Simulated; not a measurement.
# Cl8Ge2PdHg2, r2SCAN: a self-consistent calculation at fixed positions

Program: an electronic-structure code (development build), plane waves with its own PAW datasets. The cell is a known structure type with other elements put in, then strained and with its atoms displaced. It was generated, and needn't be a real material.

## Input

Lengths are in Å, energies in eV and positions fractional. Keys for the starting density, mixing and convergence are left out.

```yaml
crystal:
  lattice:
    - [5.717621, 3.428775, -0.015465]
    - [5.697405, -3.394646, -0.027126]
    - [3.277098, -0.006256, -9.16944]
  atoms:
    - { symbol: Cl, position: [0.92528, 0.9435, 0.699404] }
    - { symbol: Cl, position: [0.128572, 0.09149, 0.277431] }
    - { symbol: Ge, position: [0.390371, 0.392324, 0.829871] }
    - { symbol: Ge, position: [0.580761, 0.554529, 0.17066] }
    - { symbol: Pd, position: [0.007308, 0.978975, 0.003123] }
    - { symbol: Cl, position: [0.345445, 0.338885, 0.499521] }
    - { symbol: Cl, position: [0.672972, 0.653612, 0.508654] }
    - { symbol: Hg, position: [0.148593, 0.116668, 0.606853] }
    - { symbol: Hg, position: [0.848022, 0.885359, 0.40182] }
    - { symbol: Cl, position: [0.878777, 0.379409, 0.860443] }
    - { symbol: Cl, position: [0.65508, 0.112849, 0.110856] }
    - { symbol: Cl, position: [0.098285, 0.607952, 0.131221] }
    - { symbol: Cl, position: [0.383676, 0.908378, 0.869553] }
kpoints:
  mp_grid: { grid: [3, 3, 2], shift: [0.5, 0.5, 0.5] }
magnetization:
  spin_polarized: false
scf:
  occupations: { method: gaussian, width: 0.0912 }
  lower_state_search: "off"
hamiltonian:
  pseudopotentials: { kind: paw }
  xc: r2scan
basis:
  ecutwfc: 500
```

## Result

- Free energy: -51918.6556 eV per cell, -3993.7427 eV per atom (its zero depends on the PAW datasets)
- Energy extrapolated to zero smearing: -51918.6411 eV per cell
- Valence electrons: 142
- k-points at the start of the run: 9
- Spin: not polarised

Electrons near each atom are the smooth valence density's integral over a sphere (radii in Å: Cl 1.28, Ge 1.40, Pd 1.40, Hg 1.40). The spheres may overlap, only waves up to 11 Å⁻¹ are summed, and the values aren't ionic charges.

| Atom | Electrons |
|---|---|
| Cl 1 | 6.36 |
| Cl 2 | 6.11 |
| Ge 3 | 12.10 |
| Ge 4 | 12.09 |
| Pd 5 | 17.51 |
| Cl 6 | 6.25 |
| Cl 7 | 6.29 |
| Hg 8 | 18.77 |
| Hg 9 | 18.54 |
| Cl 10 | 6.16 |
| Cl 11 | 6.32 |
| Cl 12 | 6.20 |
| Cl 13 | 6.19 |

Long-wave Fourier components of the smooth valence density, as its integral over the cell times exp(-iG·r), in electrons:

| h k l | d, Å | Re | Im |
|---|---|---|---|
| 0 0 1 | 9.157 | 1.50 | 1.36 |
| 1 0 0 | 5.776 | 20.7 | -2.01 |
| 0 1 0 | 5.741 | 25.0 | -3.86 |
| 1 1 1 | 5.522 | 34.0 | -0.90 |
| 1 1 0 | 5.367 | 19.6 | 2.63 |
| 1 0 1 | 5.338 | 15.9 | -0.53 |
| 0 1 1 | 5.327 | 9.28 | 2.17 |
| 0 0 2 | 4.579 | 11.8 | -2.79 |
| 1 0 -1 | 4.531 | -26.1 | -2.12 |
| 0 1 -1 | 4.504 | -27.9 | -3.17 |
| 1 1 2 | 4.274 | -22.4 | -1.98 |
| 1 1 -1 | 4.066 | 15.0 | 5.06 |
| 0 1 2 | 3.953 | 11.4 | 5.50 |
| 1 0 2 | 3.951 | 6.66 | 1.11 |

This state isn't known to be the ground state.
